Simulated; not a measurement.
# Pt4Na2, r2SCAN: a self-consistent calculation at fixed positions

Program: an electronic-structure code (development build), plane waves with its own PAW datasets. The cell is a slab in vacuum. It was generated, and needn't be a real material.

## Input

Lengths are in Å, energies in eV and positions fractional. Keys for the starting density, mixing and convergence are left out.

```yaml
crystal:
  lattice:
    - [5.163664, 0.0, 0.0]
    - [2.519806, 4.47172, 0.0]
    - [0.0, 0.0, 19.92694331]
  atoms:
    - { symbol: Pt, position: [0.787089, 0.763587, 0.56688309] }
    - { symbol: Pt, position: [0.606762, 0.621409, 0.45729661] }
    - { symbol: Pt, position: [0.772978, 0.265838, 0.56434852] }
    - { symbol: Pt, position: [0.241158, 0.829782, 0.57344185] }
    - { symbol: Na, position: [0.29807, 0.269443, 0.48566132] }
    - { symbol: Na, position: [0.911108, 0.989474, 0.42655815] }
kpoints:
  mp_grid: { grid: [4, 4, 1], shift: [0.5, 0.5, 0.0] }
magnetization:
  spin_polarized: false
scf:
  occupations: { method: fermi_dirac }
  lower_state_search: "off"
hamiltonian:
  pseudopotentials: { kind: paw }
  xc: r2scan
efield:
  axis: 3
  dipole_correction: true
basis:
  ecutwfc: 500
```

## Result

- Free energy: -53121.5780 eV per cell, -8853.5963 eV per atom (its zero depends on the PAW datasets)
- Energy extrapolated to zero smearing: -53121.4730 eV per cell
- Valence electrons: 90
- k-points at the start of the run: 8
- Spin: not polarised

Electrons near each atom are the smooth valence density's integral over a sphere (radii in Å: Pt 1.40, Na 1.40). The spheres may overlap, only waves up to 11 Å⁻¹ are summed, and the values aren't ionic charges.

| Atom | Electrons |
|---|---|
| Pt 1 | 17.07 |
| Pt 2 | 16.93 |
| Pt 3 | 17.14 |
| Pt 4 | 17.06 |
| Na 5 | 8.38 |
| Na 6 | 8.28 |

Long-wave Fourier components of the smooth valence density, as its integral over the cell times exp(-iG·r), in electrons:

| h k l | d, Å | Re | Im |
|---|---|---|---|
| 0 0 1 | 19.927 | -82.5 | 12.8 |
| 0 0 2 | 9.963 | 62.1 | -21.7 |
| 0 0 3 | 6.642 | -34.4 | 24.3 |
| 0 0 4 | 4.982 | 6.21 | -20.3 |
| 1 0 0 | 4.499 | -0.90 | 19.3 |
| 0 1 0 | 4.472 | 2.90 | 15.2 |
| 1 1 0 | 4.445 | 14.1 | -11.6 |
| 1 0 1 | 4.388 | 0.34 | -14.7 |
| 1 0 -1 | 4.388 | 2.93 | -20.3 |
| 0 1 1 | 4.363 | -5.33 | -10.8 |
| 0 1 -1 | 4.363 | 1.66 | -15.7 |
| 1 1 1 | 4.338 | -11.3 | 13.8 |
| 1 1 -1 | 4.338 | -12.8 | 7.94 |
| 1 0 2 | 4.100 | -1.13 | 7.37 |

This state isn't known to be the ground state.
